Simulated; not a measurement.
# Hf4, PBE: a self-consistent calculation at fixed positions

Program: an electronic-structure code (development build), plane waves with its own PAW datasets. The cell is strained, with displaced atoms. It was generated, and needn't be a real material.

## Input

Lengths are in Å, energies in eV and positions fractional. Keys for the starting density, mixing and convergence are left out.

```yaml
crystal:
  lattice:
    - [4.757409, 2.763299, 0.001379]
    - [-1.537902, 2.680332, -0.022966]
    - [1.629013, 2.690976, 4.888532]
  atoms:
    - { symbol: Hf, position: [0.061264, 0.397633, 0.242925] }
    - { symbol: Hf, position: [0.558874, 0.851069, 0.223245] }
    - { symbol: Hf, position: [0.447536, 0.128047, 0.754195] }
    - { symbol: Hf, position: [0.977951, 0.647006, 0.739595] }
kpoints:
  mp_grid: { grid: [4, 6, 4], shift: [0.5, 0.0, 0.5] }
magnetization:
  spin_polarized: false
scf:
  occupations: { method: fermi_dirac }
  lower_state_search: "off"
hamiltonian:
  pseudopotentials: { kind: paw }
  xc: pbe
basis:
  ecutwfc: 420
```

## Result

- Free energy: -62885.0752 eV per cell, -15721.2688 eV per atom (its zero depends on the PAW datasets)
- Energy extrapolated to zero smearing: -62885.0142 eV per cell
- Valence electrons: 104
- k-points at the start of the run: 48
- Spin: not polarised

Electrons near each atom are the smooth valence density's integral over a sphere (radii in Å: Hf 1.40). The spheres may overlap, only waves up to 11 Å⁻¹ are summed, and the values aren't ionic charges.

| Atom | Electrons |
|---|---|
| Hf 1 | 24.16 |
| Hf 2 | 24.14 |
| Hf 3 | 24.13 |
| Hf 4 | 24.17 |

Long-wave Fourier components of the smooth valence density, as its integral over the cell times exp(-iG·r), in electrons:

| h k l | d, Å | Re | Im |
|---|---|---|---|
| 0 0 1 | 4.899 | 3.82 | 0.28 |
| 1 0 1 | 4.798 | -0.82 | 1.35 |
| 1 0 0 | 4.796 | 0.85 | -4.38 |
| 0 1 0 | 2.959 | -2.03 | 4.90 |
| 0 1 1 | 2.934 | 4.09 | 5.85 |
| 1 0 2 | 2.809 | 0.67 | 4.42 |
| 1 0 -1 | 2.808 | -6.18 | -0.18 |
| 2 0 1 | 2.751 | -34.9 | 2.61 |
| 1 1 1 | 2.700 | -34.0 | 1.10 |
| 1 -1 0 | 2.688 | -27.2 | 0.68 |
| 0 0 2 | 2.450 | -58.5 | -7.39 |
| 2 0 2 | 2.399 | -50.1 | 0.81 |
| 2 0 0 | 2.398 | 46.7 | -7.05 |
| 1 1 0 | 2.378 | -49.3 | 5.39 |

This state isn't known to be the ground state.
